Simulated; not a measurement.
# Li2Br4Hf2, a composed functional: a self-consistent calculation at fixed positions

Program: an electronic-structure code (development build), plane waves with its own PAW datasets. The cell is a known structure type with other elements put in, then strained and with its atoms displaced. It was generated, and needn't be a real material.

## Input

Lengths are in Å, energies in eV and positions fractional. Keys for the starting density, mixing and convergence are left out.

```yaml
crystal:
  lattice:
    - [0.001993, 4.224246, 0.035345]
    - [7.296085, -2.108671, 0.010588]
    - [-0.028611, -0.061991, -7.239816]
  atoms:
    - { symbol: Li, position: [0.092879, 0.179219, 0.201972] }
    - { symbol: Li, position: [0.908188, 0.788961, 0.76893] }
    - { symbol: Br, position: [0.869927, 0.959229, 0.0057] }
    - { symbol: Br, position: [0.044126, 0.998194, 0.492137] }
    - { symbol: Br, position: [0.282239, 0.627655, 0.732813] }
    - { symbol: Br, position: [0.722982, 0.38122, 0.224615] }
    - { symbol: Hf, position: [0.671787, 0.246129, 0.786847] }
    - { symbol: Hf, position: [0.458427, 0.720685, 0.261797] }
kpoints:
  mp_grid: { grid: [5, 3, 3], shift: [0.0, 0.5, 0.0] }
magnetization:
  spin_polarized: false
scf:
  occupations: { method: fermi_dirac }
  lower_state_search: "off"
hamiltonian:
  pseudopotentials: { kind: paw }
  xc: { exchange: r2scan, correlation: pbesol }
total_charge: 2
basis:
  ecutwfc: 500
```

## Result

- Free energy: -43112.2720 eV per cell, -5389.0340 eV per atom (its zero depends on the PAW datasets)
- Energy extrapolated to zero smearing: -43112.1232 eV per cell
- Valence electrons: 84
- k-points at the start of the run: 23
- Spin: not polarised

Electrons near each atom are the smooth valence density's integral over a sphere (radii in Å: Li 1.40, Br 1.40, Hf 1.40). The spheres may overlap, only waves up to 11 Å⁻¹ are summed, and the values aren't ionic charges.

| Atom | Electrons |
|---|---|
| Li 1 | 2.95 |
| Li 2 | 3.13 |
| Br 3 | 6.16 |
| Br 4 | 6.02 |
| Br 5 | 6.03 |
| Br 6 | 6.01 |
| Hf 7 | 23.32 |
| Hf 8 | 23.33 |

Long-wave Fourier components of the smooth valence density, as its integral over the cell times exp(-iG·r), in electrons:

| h k l | d, Å | Re | Im |
|---|---|---|---|
| 0 1 0 | 7.297 | 1.24 | 1.65 |
| 0 0 1 | 7.239 | 5.05 | -0.88 |
| 0 1 -1 | 5.159 | -30.9 | -10.5 |
| 0 1 1 | 5.119 | 31.6 | -2.90 |
| 1 0 0 | 4.058 | -19.5 | 14.4 |
| 1 -1 0 | 4.056 | -12.9 | 11.7 |
| 0 2 0 | 3.648 | -33.0 | -6.55 |
| 0 0 2 | 3.619 | -39.5 | 8.89 |
| 1 0 -1 | 3.568 | 14.6 | -0.48 |
| 1 -1 -1 | 3.560 | -26.7 | 14.6 |
| 1 -1 1 | 3.518 | 19.4 | -16.4 |
| 1 0 1 | 3.512 | -16.7 | 17.8 |
| 0 2 -1 | 3.268 | -2.53 | 4.31 |
| 0 1 -2 | 3.253 | 8.65 | -1.91 |

This state isn't known to be the ground state.
